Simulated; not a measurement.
# Cs2Ag6Se4, r2SCAN: a self-consistent calculation at fixed positions

Program: an electronic-structure code (development build), plane waves with its own PAW datasets. The cell matches entry 1509996 of the Crystallography Open Database, at 0.981 times its volume per atom.

## Input

Lengths are in Å, energies in eV and positions fractional. Keys for the starting density, mixing and convergence are left out.

```yaml
crystal:
  lattice:
    - [0.0, 4.41237, 0.0]
    - [8.317034, -2.206185, 0.0]
    - [3.474853, 0.0, -8.343692]
  atoms:
    - { symbol: Cs, position: [0.1369, 0.2738, 0.9542] }
    - { symbol: Cs, position: [0.8631, 0.7262, 0.0458] }
    - { symbol: Ag, position: [0.5903, 0.1806, 0.3615] }
    - { symbol: Ag, position: [0.4097, 0.8194, 0.6385] }
    - { symbol: Se, position: [0.522, 0.044, 0.7704] }
    - { symbol: Se, position: [0.478, 0.956, 0.2296] }
    - { symbol: Ag, position: [0.0566, 0.1132, 0.6005] }
    - { symbol: Ag, position: [0.9434, 0.8868, 0.3995] }
    - { symbol: Se, position: [0.1945, 0.389, 0.3152] }
    - { symbol: Se, position: [0.8055, 0.611, 0.6848] }
    - { symbol: Ag, position: [0.6891, 0.3782, 0.5585] }
    - { symbol: Ag, position: [0.3109, 0.6218, 0.4415] }
kpoints:
  mp_grid: { grid: [4, 3, 2], shift: [0.5, 0.5, 0.5] }
magnetization:
  spin_polarized: false
scf:
  occupations: { method: fermi_dirac }
  lower_state_search: "off"
hamiltonian:
  pseudopotentials: { kind: paw }
  xc: r2scan
basis:
  ecutwfc: 500
```

## Result

- Free energy: -78914.4655 eV per cell, -6576.2055 eV per atom (its zero depends on the PAW datasets)
- Energy extrapolated to zero smearing: -78914.4652 eV per cell
- Valence electrons: 196
- k-points at the start of the run: 12
- Spin: not polarised

Electrons near each atom are the smooth valence density's integral over a sphere (radii in Å: Cs 1.40, Ag 1.40, Se 1.40). The spheres may overlap, only waves up to 11 Å⁻¹ are summed, and the values aren't ionic charges.

| Atom | Electrons |
|---|---|
| Cs 1 | 6.71 |
| Cs 2 | 6.71 |
| Ag 3 | 18.06 |
| Ag 4 | 18.06 |
| Se 5 | 15.10 |
| Se 6 | 15.10 |
| Ag 7 | 18.09 |
| Ag 8 | 18.09 |
| Se 9 | 15.05 |
| Se 10 | 15.05 |
| Ag 11 | 18.06 |
| Ag 12 | 18.06 |

Long-wave Fourier components of the smooth valence density, as its integral over the cell times exp(-iG·r), in electrons:

| h k l | d, Å | Re | Im |
|---|---|---|---|
| 0 0 1 | 8.344 | -79.0 | 0.00 |
| 0 1 0 | 7.678 | 20.0 | 0.00 |
| 0 1 1 | 7.193 | -4.15 | 0.00 |
| 0 1 -1 | 4.804 | 10.8 | 0.00 |
| 0 1 2 | 4.454 | -9.90 | 0.00 |
| 1 0 0 | 4.241 | -19.0 | 0.00 |
| 1 -1 0 | 4.241 | -19.0 | 0.00 |
| 0 0 2 | 4.172 | -8.21 | 0.00 |
| 0 2 1 | 4.145 | 25.0 | 0.00 |
| 1 0 1 | 3.954 | -11.9 | 0.00 |
| 1 -1 -1 | 3.954 | -11.9 | 0.00 |
| 0 2 0 | 3.839 | 3.99 | 0.00 |
| 1 0 -1 | 3.628 | 17.1 | 0.00 |
| 1 -1 1 | 3.628 | 17.1 | 0.00 |

This state isn't known to be the ground state.
